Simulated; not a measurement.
# SrFeO2, PBE: a self-consistent calculation at fixed positions

Program: an electronic-structure code (development build), plane waves with its own PAW datasets. The cell is strained, with displaced atoms. It was generated, and needn't be a real material.

## Input

Lengths are in Å, energies in eV and positions fractional. Keys for the starting density, mixing and convergence are left out.

```yaml
crystal:
  lattice:
    - [3.872927, 0.038092, 0.06421]
    - [0.038092, 3.966872, 0.034061]
    - [0.055904, 0.029655, 3.428114]
  atoms:
    - { symbol: Sr, position: [0.534896, 0.490092, 0.491935] }
    - { symbol: Fe, position: [0.010522, 0.010785, 0.020364], spin: 4.0 }
    - { symbol: O, position: [0.493474, 0.04751, 0.9611] }
    - { symbol: O, position: [0.013669, 0.505491, 0.971631] }
kpoints:
  mp_grid: { grid: [5, 5, 5], shift: [0.0, 0.0, 0.0] }
magnetization:
  spin_polarized: true
scf:
  occupations: { method: gaussian, width: 0.049 }
hamiltonian:
  pseudopotentials: { kind: paw }
  xc: pbe
basis:
  ecutwfc: 420
```

## Result

- Free energy: -9161.9033 eV per cell, -2290.4758 eV per atom (its zero depends on the PAW datasets)
- Energy extrapolated to zero smearing: -9161.9019 eV per cell
- Valence electrons: 38
- k-points at the start of the run: 63
- Spin: collinear
- Total spin moment of the cell: about 3.0 μB

Electrons near each atom are the smooth valence density's integral over a sphere (radii in Å: Sr 1.40, Fe 1.40, O 0.95). The spheres may overlap, only waves up to 11 Å⁻¹ are summed, and the values aren't ionic charges. The spin moments are the program's own, from other spheres that don't overlap.

| Atom | Electrons | Spin moment, μB |
|---|---|---|
| Sr 1 | 8.21 | -0.01 |
| Fe 2 | 15.98 | 2.57 |
| O 3 | 5.70 | 0.12 |
| O 4 | 5.68 | 0.12 |

Long-wave Fourier components of the smooth valence density, as its integral over the cell times exp(-iG·r), in electrons:

| h k l | d, Å | Re | Im |
|---|---|---|---|
| 0 1 0 | 3.966 | 6.45 | -2.60 |
| 1 0 0 | 3.871 | 6.82 | -0.17 |
| 0 0 1 | 3.426 | 16.0 | 0.22 |
| 1 1 0 | 2.797 | 6.64 | -0.52 |
| 1 -1 0 | 2.744 | 6.57 | -2.34 |
| 0 1 1 | 2.615 | 14.0 | -2.39 |
| 1 0 1 | 2.608 | 14.1 | -3.42 |
| 0 1 -1 | 2.571 | 13.5 | -0.57 |
| 1 0 -1 | 2.525 | 13.6 | -0.58 |
| 1 1 1 | 2.205 | -0.87 | -2.23 |
| 1 -1 1 | 2.154 | 0.15 | -2.78 |
| 1 1 -1 | 2.130 | 0.27 | 3.05 |
| 1 -1 -1 | 2.130 | -0.18 | 2.45 |
| 0 2 0 | 1.983 | 16.0 | -2.75 |

This state isn't known to be the ground state.
